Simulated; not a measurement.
# Ag2F8Au2, a composed functional: a self-consistent calculation at fixed positions

Program: an electronic-structure code (development build), plane waves with its own PAW datasets. The cell is a known structure type with other elements put in, at an estimated volume, with no exact symmetry. It was generated, and needn't be a real material.

## Input

Lengths are in Å, energies in eV and positions fractional. Keys for the starting density, mixing and convergence are left out.

```yaml
crystal:
  lattice:
    - [-0.02375888, 5.59153731, -0.01224517]
    - [5.76476278, -0.02375888, -0.16603459]
    - [3.02556482, 2.79532492, -5.47398899]
  atoms:
    - { symbol: Ag, position: [0.251078, 0.23195, 0.527806] }
    - { symbol: Ag, position: [0.760482, 0.735853, 0.504065] }
    - { symbol: F, position: [0.524571, 0.010672, 0.278446] }
    - { symbol: F, position: [0.030983, 0.215478, 0.23839] }
    - { symbol: F, position: [0.220157, 0.712537, 0.2228] }
    - { symbol: F, position: [0.679649, 0.537325, 0.248361] }
    - { symbol: F, position: [0.929029, 0.801094, 0.759932] }
    - { symbol: F, position: [0.428609, 0.950576, 0.76908] }
    - { symbol: F, position: [0.286816, 0.442602, 0.738403] }
    - { symbol: F, position: [0.784594, 0.310606, 0.759201] }
    - { symbol: Au, position: [0.491574, 0.008582, 0.989335] }
    - { symbol: Au, position: [0.020889, 0.503224, 0.968048] }
kpoints:
  mp_grid: { grid: [4, 4, 4], shift: [0.0, 0.0, 0.5] }
magnetization:
  spin_polarized: false
scf:
  occupations: { method: fermi_dirac }
  lower_state_search: "off"
hamiltonian:
  pseudopotentials: { kind: paw }
  xc: { exchange: { slater: 0.24, rpw86: 0.76 }, correlation: lyp }
basis:
  ecutwfc: 420
```

## Result

- Free energy: -47826.5218 eV per cell, -3985.5435 eV per atom (its zero depends on the PAW datasets)
- Energy extrapolated to zero smearing: -47826.5201 eV per cell
- Valence electrons: 132
- k-points at the start of the run: 32
- Spin: not polarised

Electrons near each atom are the smooth valence density's integral over a sphere (radii in Å: Ag 1.40, F 0.96, Au 1.40). The spheres may overlap, only waves up to 11 Å⁻¹ are summed, and the values aren't ionic charges.

| Atom | Electrons |
|---|---|
| Ag 1 | 17.79 |
| Ag 2 | 17.76 |
| F 3 | 6.62 |
| F 4 | 6.72 |
| F 5 | 6.78 |
| F 6 | 6.60 |
| F 7 | 6.72 |
| F 8 | 6.74 |
| F 9 | 6.74 |
| F 10 | 6.74 |
| Au 11 | 18.59 |
| Au 12 | 18.36 |

Long-wave Fourier components of the smooth valence density, as the integral over the cell of the density times exp(-iG·r), in electrons:

| h k l | d, Å | Re | Im |
|---|---|---|---|
| 0 0 1 | 5.378 | 0.29 | 7.48 |
| 0 1 1 | 5.202 | 3.21 | -1.70 |
| 1 0 1 | 4.971 | 2.44 | -0.07 |
| 0 1 0 | 4.959 | 0.15 | 0.39 |
| 1 0 0 | 4.952 | -0.86 | -3.54 |
| 1 -1 0 | 4.028 | -8.71 | -3.54 |
| 1 1 1 | 3.994 | -9.15 | -5.60 |
| 1 -1 -1 | 3.283 | -54.0 | 2.60 |
| 1 1 2 | 3.275 | -49.9 | -1.57 |
| 1 -1 1 | 3.169 | -47.4 | 3.81 |
| 1 1 0 | 3.142 | -49.7 | -3.34 |
| 0 1 2 | 3.125 | -1.74 | 0.69 |
| 1 0 2 | 3.025 | -5.31 | -1.25 |
| 1 0 -1 | 3.012 | -1.30 | -5.59 |

This state isn't known to be the ground state.
